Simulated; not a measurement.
# Tb2Ge4Co4, r2SCAN: a self-consistent calculation at fixed positions

Program: an electronic-structure code (development build), plane waves with its own PAW datasets. The cell matches entry 1006161 of the Crystallography Open Database, at 1.032 times its volume per atom.

## Input

Lengths are in Å, energies in eV and positions fractional. Keys for the starting density, mixing and convergence are left out.

```yaml
crystal:
  lattice:
    - [0.0, 0.0, 10.21144721]
    - [4.02171122, 0.0, 0.0]
    - [0.0, 4.02171122, 0.0]
  atoms:
    - { symbol: Tb, position: [0.0, 0.0, 0.0], spin: 6.0 }
    - { symbol: Tb, position: [0.5, 0.5, 0.5], spin: -6.0 }
    - { symbol: Ge, position: [0.3725, 0.0, 0.0] }
    - { symbol: Ge, position: [0.8725, 0.5, 0.5] }
    - { symbol: Ge, position: [0.1275, 0.5, 0.5] }
    - { symbol: Ge, position: [0.6275, 0.0, 0.0] }
    - { symbol: Co, position: [0.25, 0.0, 0.5], spin: 3.0 }
    - { symbol: Co, position: [0.75, 0.5, 0.0], spin: -3.0 }
    - { symbol: Co, position: [0.25, 0.5, 0.0], spin: 3.0 }
    - { symbol: Co, position: [0.75, 0.0, 0.5], spin: -3.0 }
kpoints:
  mp_grid: { grid: [2, 5, 5], shift: [0.5, 0.0, 0.0] }
magnetization:
  spin_polarized: true
scf:
  occupations: { method: fermi_dirac }
hamiltonian:
  pseudopotentials: { kind: paw }
  xc: r2scan
basis:
  ecutwfc: 500
```

## Result

- Free energy: -57657.0785 eV per cell, -5765.7078 eV per atom (its zero depends on the PAW datasets)
- Energy extrapolated to zero smearing: -57656.9885 eV per cell
- Valence electrons: 162
- k-points at the start of the run: 25 (the crystal's symmetry wasn't imposed)
- Spin: collinear
- Total spin moment of the cell: about 0.0 μB

Electrons near each atom are the smooth valence density's integral over a sphere (radii in Å: Tb 1.40, Ge 1.40, Co 1.39). The spheres may overlap, only waves up to 11 Å⁻¹ are summed, and the values aren't ionic charges. The spin moments are the program's own, from other spheres that don't overlap.

| Atom | Electrons | Spin moment, μB |
|---|---|---|
| Tb 1 | 16.68 | 6.03 |
| Tb 2 | 16.68 | -6.03 |
| Ge 3 | 13.35 | 0.01 |
| Ge 4 | 13.35 | -0.01 |
| Ge 5 | 13.35 | -0.01 |
| Ge 6 | 13.35 | 0.01 |
| Co 7 | 16.79 | 1.18 |
| Co 8 | 16.79 | -1.18 |
| Co 9 | 16.79 | -1.18 |
| Co 10 | 16.79 | 1.18 |

Long-wave Fourier components of the smooth valence density, as its integral over the cell times exp(-iG·r), in electrons:

| h k l | d, Å | Re | Im |
|---|---|---|---|
| 2 0 0 | 5.106 | -31.4 | 0.00 |
| 1 0 1 | 3.742 | -3.52 | 0.00 |
| 1 0 -1 | 3.742 | -3.52 | 0.00 |
| 1 1 0 | 3.742 | -3.49 | 0.00 |
| 1 -1 0 | 3.742 | -3.49 | 0.00 |
| 0 1 1 | 2.844 | 10.3 | 0.00 |
| 0 1 -1 | 2.844 | 10.3 | 0.00 |
| 3 0 1 | 2.598 | 46.5 | 0.00 |
| 3 0 -1 | 2.598 | 46.5 | 0.00 |
| 3 1 0 | 2.598 | 46.5 | 0.00 |
| 3 -1 0 | 2.598 | 46.5 | 0.00 |
| 4 0 0 | 2.553 | 30.5 | 0.00 |
| 2 1 1 | 2.484 | 63.4 | 0.00 |
| 2 1 -1 | 2.484 | 63.4 | 0.00 |

This state isn't known to be the ground state. An open f shell has many self-consistent states, and a run often ends in a higher one.
